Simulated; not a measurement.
# Cu4Pb2O4, a composed functional: a self-consistent calculation at fixed positions

Program: an electronic-structure code (development build), plane waves with its own PAW datasets. The cell matches entry 1535315 of the Crystallography Open Database, at 1.026 times its volume per atom.

## Input

Lengths are in Å, energies in eV and positions fractional. Keys for the starting density, mixing and convergence are left out.

```yaml
crystal:
  lattice:
    - [4.146661, 4.180399, 0.0]
    - [4.146661, -4.180399, 0.0]
    - [4.107981, 0.0, -4.464102]
  atoms:
    - { symbol: Cu, position: [0.0, 0.0, 0.0] }
    - { symbol: Cu, position: [0.0, 0.0, 0.5] }
    - { symbol: Pb, position: [0.3725, 0.6275, 0.75] }
    - { symbol: Pb, position: [0.6275, 0.3725, 0.25] }
    - { symbol: O, position: [0.3541, 0.9875, 0.7899] }
    - { symbol: O, position: [0.0125, 0.6459, 0.7101] }
    - { symbol: O, position: [0.6459, 0.0125, 0.2101] }
    - { symbol: O, position: [0.9875, 0.3541, 0.2899] }
    - { symbol: Cu, position: [0.5, 0.0, 0.0] }
    - { symbol: Cu, position: [0.0, 0.5, 0.5] }
kpoints:
  mp_grid: { grid: [4, 4, 4], shift: [0.5, 0.5, 0.0] }
magnetization:
  spin_polarized: false
scf:
  occupations: { method: gaussian, width: 0.2208 }
  lower_state_search: "off"
hamiltonian:
  pseudopotentials: { kind: paw }
  xc: { exchange: rpw86, correlation: none }
basis:
  ecutwfc: 420
```

## Result

- Free energy: -52429.5887 eV per cell, -5242.9589 eV per atom (its zero depends on the PAW datasets)
- Energy extrapolated to zero smearing: -52429.5887 eV per cell
- Valence electrons: 128
- k-points at the start of the run: 22
- Spin: not polarised

Electrons near each atom are the smooth valence density's integral over a sphere (radii in Å: Cu 1.40, Pb 1.40, O 0.95). The spheres may overlap, only waves up to 11 Å⁻¹ are summed, and the values aren't ionic charges.

| Atom | Electrons |
|---|---|
| Cu 1 | 18.86 |
| Cu 2 | 18.86 |
| Pb 3 | 11.93 |
| Pb 4 | 11.93 |
| O 5 | 5.70 |
| O 6 | 5.70 |
| O 7 | 5.70 |
| O 8 | 5.70 |
| Cu 9 | 18.89 |
| Cu 10 | 18.89 |

Long-wave Fourier components of the smooth valence density, as the integral over the cell of the density times exp(-iG·r), in electrons:

| h k l | d, Å | Re | Im |
|---|---|---|---|
| 0 1 0 | 4.929 | 23.3 | 0.00 |
| 1 0 0 | 4.929 | 23.3 | 0.00 |
| 0 1 1 | 4.901 | 13.9 | 0.00 |
| 1 0 1 | 4.901 | -13.9 | 0.00 |
| 1 -1 0 | 4.180 | -14.4 | 0.00 |
| 1 -1 1 | 3.051 | -2.14 | 0.00 |
| 1 -1 -1 | 3.051 | 2.14 | 0.00 |
| 1 1 0 | 3.051 | 5.33 | 0.00 |
| 1 1 2 | 3.025 | 0.65 | 0.00 |
| 0 2 1 | 2.944 | 24.3 | 0.00 |
| 2 0 1 | 2.944 | -24.3 | 0.00 |
| 0 1 -1 | 2.663 | 46.8 | 0.00 |
| 1 0 -1 | 2.663 | -46.8 | 0.00 |
| 0 1 2 | 2.650 | 36.4 | 0.00 |

This state isn't known to be the ground state.
